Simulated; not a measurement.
# N4Li3SrH8, RPBE: a self-consistent calculation at fixed positions

Program: an electronic-structure code (development build), plane waves with its own PAW datasets. The cell is a crystal's, with a point defect. It was generated, and needn't be a real material.

## Input

Lengths are in Å, energies in eV and positions fractional. Keys for the starting density, mixing and convergence are left out.

```yaml
crystal:
  lattice:
    - [0.020081, 5.278217, 0.002303]
    - [5.250868, 0.020081, -0.011039]
    - [2.646667, 2.646814, -5.327121]
  atoms:
    - { symbol: "N", position: [0.641582, 0.656484, 0.223743] }
    - { symbol: "N", position: [0.348788, 0.865566, 0.7709] }
    - { symbol: "N", position: [0.132296, 0.123294, 0.225541] }
    - { symbol: "N", position: [0.880059, 0.356552, 0.773697] }
    - { symbol: Li, position: [0.502995, 0.997542, 0.994772] }
    - { symbol: Sr, position: [0.993391, 0.495508, 0.009604] }
    - { symbol: H, position: [0.510249, 0.486224, 0.236197] }
    - { symbol: H, position: [0.511492, 0.749535, 0.763478] }
    - { symbol: H, position: [0.249705, 0.277812, 0.235119] }
    - { symbol: H, position: [0.72002, 0.485227, 0.766027] }
    - { symbol: H, position: [0.620983, 0.562745, 0.411024] }
    - { symbol: H, position: [0.437932, 0.035828, 0.589688] }
    - { symbol: H, position: [0.968004, 0.026962, 0.407875] }
    - { symbol: H, position: [0.977906, 0.375544, 0.588095] }
    - { symbol: Li, position: [0.998042, 5.2e-05, 0.000743] }
    - { symbol: Li, position: [0.250367, 0.749212, 0.499899] }
kpoints:
  mp_grid: { grid: [4, 4, 4], shift: [0.5, 0.5, 0.5] }
magnetization:
  spin_polarized: false
scf:
  occupations: { method: fermi_dirac, width: 0.0585 }
  lower_state_search: "off"
hamiltonian:
  pseudopotentials: { kind: paw }
  xc: rpbe
total_charge: -1
basis:
  ecutwfc: 420
```

## Result

- Free energy: -5834.5075 eV per cell, -364.6567 eV per atom (its zero depends on the PAW datasets)
- Energy extrapolated to zero smearing: -5834.4915 eV per cell
- Valence electrons: 48
- k-points at the start of the run: 32
- Spin: not polarised

Electrons near each atom are the smooth valence density's integral over a sphere (radii in Å: N 1.02, Li 1.40, Sr 1.40, H 0.66). The spheres may overlap, only waves up to 11 Å⁻¹ are summed, and the values aren't ionic charges.

| Atom | Electrons |
|---|---|
| N 1 | 5.25 |
| N 2 | 5.30 |
| N 3 | 5.30 |
| N 4 | 5.26 |
| Li 5 | 2.98 |
| Sr 6 | 8.72 |
| H 7 | 0.87 |
| H 8 | 0.94 |
| H 9 | 0.92 |
| H 10 | 0.88 |
| H 11 | 0.89 |
| H 12 | 0.93 |
| H 13 | 0.93 |
| H 14 | 0.90 |
| Li 15 | 3.22 |
| Li 16 | 2.86 |

Long-wave Fourier components of the smooth valence density, as its integral over the cell times exp(-iG·r), in electrons:

| h k l | d, Å | Re | Im |
|---|---|---|---|
| 0 0 1 | 5.323 | 10.2 | -0.39 |
| 1 0 0 | 4.731 | 6.44 | -1.77 |
| 1 0 1 | 4.727 | 6.51 | 2.01 |
| 0 1 1 | 4.717 | -2.97 | -1.79 |
| 0 1 0 | 4.701 | -2.88 | 1.90 |
| 1 1 1 | 3.737 | -6.43 | 0.07 |
| 1 -1 0 | 3.708 | -6.35 | 0.39 |
| 1 1 2 | 3.062 | -3.18 | 16.5 |
| 1 1 0 | 3.055 | -3.07 | -16.5 |
| 1 -1 -1 | 3.048 | -2.85 | 16.1 |
| 1 -1 1 | 3.038 | -2.85 | -16.0 |
| 1 0 -1 | 2.946 | 4.80 | 1.96 |
| 0 1 2 | 2.946 | -0.77 | 1.72 |
| 1 0 2 | 2.944 | 4.73 | -1.47 |

This state isn't known to be the ground state.
